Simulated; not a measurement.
# Mn2Ir2, r2SCAN +U with spin-orbit coupling: a self-consistent calculation at fixed positions

Program: an electronic-structure code (development build), plane waves with its own PAW datasets. The cell matches entry 1537920 of the Crystallography Open Database, at 0.976 times its volume per atom.

## Input

Lengths are in Å, energies in eV and positions fractional. Keys for the starting density, mixing and convergence are left out.

```yaml
crystal:
  lattice:
    - [3.823802, 0.0, 0.0]
    - [0.0, 3.823802, 0.0]
    - [0.0, 0.0, 3.613518]
  atoms:
    - { symbol: Mn, position: [0.0, 0.5, 0.5], spin: 4.5, spin_axis: [1.0, 0.0, 0.0] }
    - { symbol: Mn, position: [0.5, 0.0, 0.5], spin: 4.5, spin_axis: [1.0, 0.0, 0.0] }
    - { symbol: Ir, position: [0.0, 0.0, 0.0], spin: 1, spin_axis: [1.0, 0.0, 0.0] }
    - { symbol: Ir, position: [0.5, 0.5, 0.0], spin: 1, spin_axis: [1.0, 0.0, 0.0] }
kpoints:
  mp_grid: { grid: [5, 5, 5], shift: [0.5, 0.5, 0.0] }
magnetization:
  noncollinear: true
  spin_orbit: true
scf:
  occupations: { method: fermi_dirac }
hamiltonian:
  pseudopotentials: { kind: paw_fr }
  xc: r2scan
  hubbard:
    projectors: all-electron-ortho-atomic
    sites:
      - { species: Ir, l: d, u_eff: 2.03 }
      - { species: Mn, l: d, u_eff: 5.18 }
basis:
  ecutwfc: 500
```

## Result

- Free energy: -31648.2958 eV per cell, -7912.0739 eV per atom (its zero depends on the PAW datasets)
- Energy extrapolated to zero smearing: -31648.2473 eV per cell
- Valence electrons: 64
- k-points at the start of the run: 125 (the crystal's symmetry wasn't imposed)
- Spin: spinor wavefunctions
- Total spin moment of the cell: about (0.0, 0.0, 0.0) μB

Electrons near each atom are the smooth valence density's integral over a sphere (radii in Å: Mn 1.40, Ir 1.40). The spheres may overlap, only waves up to 11 Å⁻¹ are summed, and the values aren't ionic charges. The spin moments are the program's own, under a smooth weight round each atom that overlaps its neighbours', so an atom can show some of a neighbour's spin and they needn't add up to the total.

| Atom | Electrons | Spin moment (x, y, z), μB |
|---|---|---|
| Mn 1 | 14.67 | -4.02, 0.00, 0.00 |
| Mn 2 | 14.67 | 4.02, 0.00, 0.00 |
| Ir 3 | 16.42 | 0.00, 0.00, 0.00 |
| Ir 4 | 16.42 | 0.00, 0.00, 0.00 |

Eigenvalues of the Hubbard occupation matrices (spin and orbital together):

- Mn 1 3d: 0.07 0.07 0.09 0.11 0.11 0.97 0.97 0.98 0.99 0.99
- Mn 2 3d: 0.07 0.07 0.09 0.11 0.11 0.97 0.97 0.98 0.99 0.99
- Ir 3 5d: 0.73 0.74 0.75 0.79 0.82 0.87 0.89 0.92 0.92 0.93
- Ir 4 5d: 0.73 0.74 0.75 0.79 0.82 0.87 0.89 0.92 0.92 0.93

Long-wave Fourier components of the smooth valence density, as its integral over the cell times exp(-iG·r), in electrons:

| h k l | d, Å | Re | Im |
|---|---|---|---|
| 0 0 1 | 3.614 | 0.65 | 0.00 |
| 1 1 0 | 2.704 | -1.36 | 0.00 |
| 1 -1 0 | 2.704 | -1.36 | 0.00 |
| 1 1 1 | 2.165 | 29.2 | 0.00 |
| 1 1 -1 | 2.165 | 29.2 | 0.00 |
| 1 -1 1 | 2.165 | 29.2 | 0.00 |
| 1 -1 -1 | 2.165 | 29.2 | 0.00 |
| 0 2 0 | 1.912 | 24.9 | 0.00 |
| 2 0 0 | 1.912 | 24.9 | 0.00 |
| 0 0 2 | 1.807 | 22.5 | 0.00 |
| 0 2 1 | 1.690 | -4.45 | 0.00 |
| 0 2 -1 | 1.690 | -4.45 | 0.00 |
| 2 0 1 | 1.690 | -4.46 | 0.00 |
| 2 0 -1 | 1.690 | -4.46 | 0.00 |

This state isn't known to be the ground state.
